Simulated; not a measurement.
# K2Sc2SeS3, a composed functional: a self-consistent calculation at fixed positions

Program: an electronic-structure code (development build), plane waves with its own PAW datasets. The cell is a crystal's, with a point defect. It was generated, and needn't be a real material.

## Input

Lengths are in Å, energies in eV and positions fractional. Keys for the starting density, mixing and convergence are left out.

```yaml
crystal:
  lattice:
    - [5.666287, 3.189781, -0.090313]
    - [-1.92072, 3.245133, 0.144496]
    - [-0.207075, -1.96598, 7.388724]
  atoms:
    - { symbol: K, position: [0.016066, 0.069849, 0.015942] }
    - { symbol: K, position: [0.48998, 0.557294, 0.993103] }
    - { symbol: Sc, position: [0.292401, 0.694583, 0.521453] }
    - { symbol: Sc, position: [0.740366, 0.2303, 0.478263] }
    - { symbol: Se, position: [0.112742, 0.370408, 0.701916] }
    - { symbol: S, position: [0.580871, 0.849253, 0.684279] }
    - { symbol: S, position: [0.38919, 0.071554, 0.292412] }
    - { symbol: S, position: [0.892515, 0.60438, 0.312495] }
kpoints:
  mp_grid: { grid: [3, 5, 3], shift: [0.5, 0.0, 0.5] }
magnetization:
  spin_polarized: false
scf:
  occupations: { method: fermi_dirac }
  lower_state_search: "off"
hamiltonian:
  pseudopotentials: { kind: paw }
  xc: { exchange: rpw86, correlation: lyp }
basis:
  ecutwfc: 420
```

## Result

- Free energy: -15694.1381 eV per cell, -1961.7673 eV per atom (its zero depends on the PAW datasets)
- Energy extrapolated to zero smearing: -15694.1381 eV per cell
- Valence electrons: 74
- k-points at the start of the run: 23
- Spin: not polarised

Electrons near each atom are the smooth valence density's integral over a sphere (radii in Å: K 1.40, Sc 1.40, Se 1.40, S 1.32). The spheres may overlap, only waves up to 11 Å⁻¹ are summed, and the values aren't ionic charges.

| Atom | Electrons |
|---|---|
| K 1 | 7.90 |
| K 2 | 7.91 |
| Sc 3 | 10.01 |
| Sc 4 | 9.62 |
| Se 5 | 15.27 |
| S 6 | 5.65 |
| S 7 | 5.47 |
| S 8 | 5.45 |

Long-wave Fourier components of the smooth valence density, as its integral over the cell times exp(-iG·r), in electrons:

| h k l | d, Å | Re | Im |
|---|---|---|---|
| 0 0 1 | 7.428 | -13.6 | 8.59 |
| 1 0 0 | 6.407 | 3.66 | -8.12 |
| 1 0 -1 | 5.318 | -7.95 | -5.23 |
| 1 0 1 | 4.490 | 9.08 | 5.34 |
| 0 0 2 | 3.714 | 7.33 | -5.94 |
| 0 1 0 | 3.714 | -7.81 | -6.17 |
| 0 1 -1 | 3.584 | -0.84 | 8.78 |
| 1 0 -2 | 3.479 | 0.01 | 8.61 |
| 1 -1 0 | 3.287 | -5.18 | 17.3 |
| 2 0 0 | 3.204 | 2.87 | -5.73 |
| 1 1 -1 | 3.172 | 1.65 | 3.05 |
| 1 1 0 | 3.144 | 2.79 | -5.81 |
| 2 0 -1 | 3.142 | 3.11 | -2.31 |
| 0 1 1 | 3.110 | 7.05 | -6.28 |

This state isn't known to be the ground state.
